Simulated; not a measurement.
# La2Zn2Pd2, r2SCAN: a self-consistent calculation at fixed positions

Program: an electronic-structure code (development build), plane waves with its own PAW datasets. The cell is a known structure type with other elements put in, at an estimated volume. It was generated, and needn't be a real material.

## Input

Lengths are in Å, energies in eV and positions fractional. Keys for the starting density, mixing and convergence are left out.

```yaml
crystal:
  lattice:
    - [4.108376, 0.0, 0.0]
    - [-2.054188, 3.557962, 0.0]
    - [0.0, 0.0, 9.501751]
  atoms:
    - { symbol: La, position: [0.0, 0.0, 0.0] }
    - { symbol: La, position: [0.0, 0.0, 0.5] }
    - { symbol: Zn, position: [0.3333, 0.6667, 0.75] }
    - { symbol: Zn, position: [0.6666, 0.3333, 0.25] }
    - { symbol: Pd, position: [0.3333, 0.6667, 0.25] }
    - { symbol: Pd, position: [0.6666, 0.3333, 0.75] }
kpoints:
  mp_grid: { grid: [5, 5, 2], shift: [0.0, 0.0, 0.0] }
magnetization:
  spin_polarized: false
scf:
  occupations: { method: fermi_dirac }
  lower_state_search: "off"
hamiltonian:
  pseudopotentials: { kind: paw }
  xc: r2scan
basis:
  ecutwfc: 500
```

## Result

- Free energy: -33155.5000 eV per cell, -5525.9167 eV per atom (its zero depends on the PAW datasets)
- Energy extrapolated to zero smearing: -33155.4257 eV per cell
- Valence electrons: 82
- k-points at the start of the run: 18
- Spin: not polarised

Electrons near each atom are the smooth valence density's integral over a sphere (radii in Å: La 1.40, Zn 1.40, Pd 1.40). The spheres may overlap, only waves up to 11 Å⁻¹ are summed, and the values aren't ionic charges.

| Atom | Electrons |
|---|---|
| La 1 | 8.11 |
| La 2 | 8.11 |
| Zn 3 | 11.66 |
| Zn 4 | 11.66 |
| Pd 5 | 17.44 |
| Pd 6 | 17.44 |

Long-wave Fourier components of the smooth valence density, as its integral over the cell times exp(-iG·r), in electrons:

| h k l | d, Å | Re | Im |
|---|---|---|---|
| 0 0 2 | 4.751 | -36.8 | 0.00 |
| 0 1 0 | 3.558 | -12.2 | 0.00 |
| 1 0 0 | 3.558 | -12.2 | -0.01 |
| 1 -1 0 | 3.558 | -12.2 | -0.01 |
| 0 1 1 | 3.332 | 6.40 | 0.00 |
| 0 1 -1 | 3.332 | -6.40 | 0.00 |
| 1 0 1 | 3.332 | -6.40 | 0.00 |
| 1 0 -1 | 3.332 | 6.40 | 0.00 |
| 1 -1 1 | 3.332 | 6.40 | 0.00 |
| 1 -1 -1 | 3.332 | -6.40 | 0.00 |
| 0 1 2 | 2.848 | 26.5 | 0.00 |
| 0 1 -2 | 2.848 | 26.5 | 0.00 |
| 1 0 2 | 2.848 | 26.5 | 0.01 |
| 1 0 -2 | 2.848 | 26.5 | 0.01 |

This state isn't known to be the ground state.
